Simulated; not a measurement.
# Cd2Cu2F8, revPBE: a self-consistent calculation at fixed positions

Program: an electronic-structure code (development build), plane waves with its own PAW datasets. The cell is disordered. It was generated, and needn't be a real material.

## Input

Lengths are in Å, energies in eV and positions fractional. Keys for the starting density, mixing and convergence are left out.

```yaml
crystal:
  lattice:
    - [5.638891, -1.106977, -0.40342]
    - [0.475621, 4.804638, 0.12574]
    - [0.133902, 0.403111, 6.046348]
  atoms:
    - { symbol: Cd, position: [0.444499, 0.472162, 0.551542] }
    - { symbol: Cd, position: [0.950105, 0.675742, 0.376564] }
    - { symbol: Cu, position: [0.097966, 0.969259, 0.921407] }
    - { symbol: Cu, position: [0.525595, 0.012776, 0.233422] }
    - { symbol: F, position: [0.943792, 0.496163, 0.841983] }
    - { symbol: F, position: [0.959341, 0.161099, 0.506621] }
    - { symbol: F, position: [0.492906, 0.430056, 0.973149] }
    - { symbol: F, position: [0.289596, 0.95987, 0.561127] }
    - { symbol: F, position: [0.497372, 0.937741, 0.814949] }
    - { symbol: F, position: [0.759997, 0.18466, 0.739046] }
    - { symbol: F, position: [0.89602, 0.274281, 0.131023] }
    - { symbol: F, position: [0.214113, 0.497067, 0.106823] }
kpoints:
  mp_grid: { grid: [3, 4, 3], shift: [0.5, 0.0, 0.0] }
magnetization:
  spin_polarized: false
scf:
  occupations: { method: fermi_dirac }
  lower_state_search: "off"
hamiltonian:
  pseudopotentials: { kind: paw }
  xc: revpbe
basis:
  ecutwfc: 420
```

## Result

- Free energy: -36239.2894 eV per cell, -3019.9408 eV per atom (its zero depends on the PAW datasets)
- Energy extrapolated to zero smearing: -36239.1222 eV per cell
- Valence electrons: 134
- k-points at the start of the run: 19
- Spin: not polarised

Electrons near each atom are the smooth valence density's integral over a sphere (radii in Å: Cd 1.40, Cu 1.40, F 0.96). The spheres may overlap, only waves up to 11 Å⁻¹ are summed, and the values aren't ionic charges.

| Atom | Electrons |
|---|---|
| Cd 1 | 18.35 |
| Cd 2 | 18.38 |
| Cu 3 | 17.75 |
| Cu 4 | 17.82 |
| F 5 | 6.54 |
| F 6 | 6.58 |
| F 7 | 6.54 |
| F 8 | 6.61 |
| F 9 | 6.55 |
| F 10 | 6.50 |
| F 11 | 6.56 |
| F 12 | 6.53 |

Long-wave Fourier components of the smooth valence density, as its integral over the cell times exp(-iG·r), in electrons:

| h k l | d, Å | Re | Im |
|---|---|---|---|
| 0 0 1 | 6.026 | -2.86 | -2.81 |
| 1 0 0 | 5.726 | 2.08 | -6.45 |
| 0 1 0 | 4.788 | 7.76 | -2.62 |
| 1 0 -1 | 4.264 | 2.13 | -4.66 |
| 1 0 1 | 4.046 | 13.1 | -3.31 |
| 0 1 1 | 3.923 | 20.8 | -6.56 |
| 1 -1 0 | 3.850 | -9.83 | -11.4 |
| 0 1 -1 | 3.596 | 6.92 | -6.10 |
| 1 1 0 | 3.518 | 7.02 | 5.93 |
| 1 -1 -1 | 3.414 | -7.93 | -13.4 |
| 1 -1 1 | 3.098 | -4.81 | 16.4 |
| 1 1 1 | 3.083 | 16.7 | 18.9 |
| 0 0 2 | 3.013 | 8.90 | 9.67 |
| 1 1 -1 | 2.995 | -11.7 | -34.5 |

This state isn't known to be the ground state.
